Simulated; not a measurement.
# Cu2FeC6N6, r2SCAN: a self-consistent calculation at fixed positions

Program: an electronic-structure code (development build), plane waves with its own PAW datasets. The cell is strained, with displaced atoms. It was generated, and needn't be a real material.

## Input

Lengths are in Å, energies in eV and positions fractional. Keys for the starting density, mixing and convergence are left out.

```yaml
crystal:
  lattice:
    - [-0.142024, 5.047139, 4.964592]
    - [4.931512, -0.019495, 4.842063]
    - [4.960897, 4.953995, -0.048879]
  atoms:
    - { symbol: Cu, position: [0.496967, 0.501982, 0.503779] }
    - { symbol: Cu, position: [0.265441, 0.237564, 0.254447] }
    - { symbol: Fe, position: [0.014419, 0.999402, 0.982302] }
    - { symbol: C, position: [0.815647, 0.18653, 0.182179] }
    - { symbol: C, position: [0.818703, 0.2054, 0.800563] }
    - { symbol: C, position: [0.193008, 0.804806, 0.831523] }
    - { symbol: C, position: [0.186349, 0.800267, 0.176532] }
    - { symbol: C, position: [0.801682, 0.809323, 0.194694] }
    - { symbol: C, position: [0.191235, 0.214732, 0.796276] }
    - { symbol: "N", position: [0.693249, 0.313243, 0.302096] }
    - { symbol: "N", position: [0.687962, 0.328095, 0.67368] }
    - { symbol: "N", position: [0.322542, 0.687122, 0.681594] }
    - { symbol: "N", position: [0.300951, 0.691833, 0.304079] }
    - { symbol: "N", position: [0.675776, 0.699045, 0.302952] }
    - { symbol: "N", position: [0.320741, 0.318909, 0.677435] }
kpoints:
  mp_grid: { grid: [3, 3, 3], shift: [0.0, 0.5, 0.0] }
magnetization:
  spin_polarized: false
scf:
  occupations: { method: fermi_dirac }
  lower_state_search: "off"
hamiltonian:
  pseudopotentials: { kind: paw }
  xc: r2scan
basis:
  ecutwfc: 500
```

## Result

- Free energy: -21552.9342 eV per cell, -1436.8623 eV per atom (its zero depends on the PAW datasets)
- Energy extrapolated to zero smearing: -21552.8149 eV per cell
- Valence electrons: 108
- k-points at the start of the run: 14
- Spin: not polarised

Electrons near each atom are the smooth valence density's integral over a sphere (radii in Å: Cu 1.40, Fe 1.40, C 1.06, N 1.02). The spheres may overlap, only waves up to 11 Å⁻¹ are summed, and the values aren't ionic charges.

| Atom | Electrons |
|---|---|
| Cu 1 | 20.46 |
| Cu 2 | 17.64 |
| Fe 3 | 17.59 |
| C 4 | 4.31 |
| C 5 | 4.15 |
| C 6 | 4.13 |
| C 7 | 4.48 |
| C 8 | 4.55 |
| C 9 | 4.62 |
| N 10 | 5.19 |
| N 11 | 5.16 |
| N 12 | 5.05 |
| N 13 | 5.25 |
| N 14 | 5.40 |
| N 15 | 5.48 |

Long-wave Fourier components of the smooth valence density, as its integral over the cell times exp(-iG·r), in electrons:

| h k l | d, Å | Re | Im |
|---|---|---|---|
| 1 0 0 | 5.893 | -7.69 | -18.8 |
| 0 0 1 | 5.750 | -6.08 | -15.6 |
| 0 1 0 | 5.702 | -5.59 | -16.5 |
| 1 1 1 | 5.674 | -3.72 | 17.5 |
| 0 1 1 | 5.014 | 33.6 | 0.08 |
| 1 0 1 | 5.009 | 33.6 | 1.96 |
| 1 1 0 | 4.925 | 33.0 | -1.16 |
| 1 -1 0 | 3.583 | 37.5 | -2.49 |
| 1 0 -1 | 3.575 | 38.0 | -2.87 |
| 2 1 1 | 3.537 | 37.9 | -4.38 |
| 1 1 2 | 3.505 | 38.3 | -0.51 |
| 0 1 -1 | 3.487 | 37.0 | 2.48 |
| 1 2 1 | 3.455 | 37.2 | 1.00 |
| 1 -1 -1 | 3.070 | -1.34 | 10.6 |

This state isn't known to be the ground state.
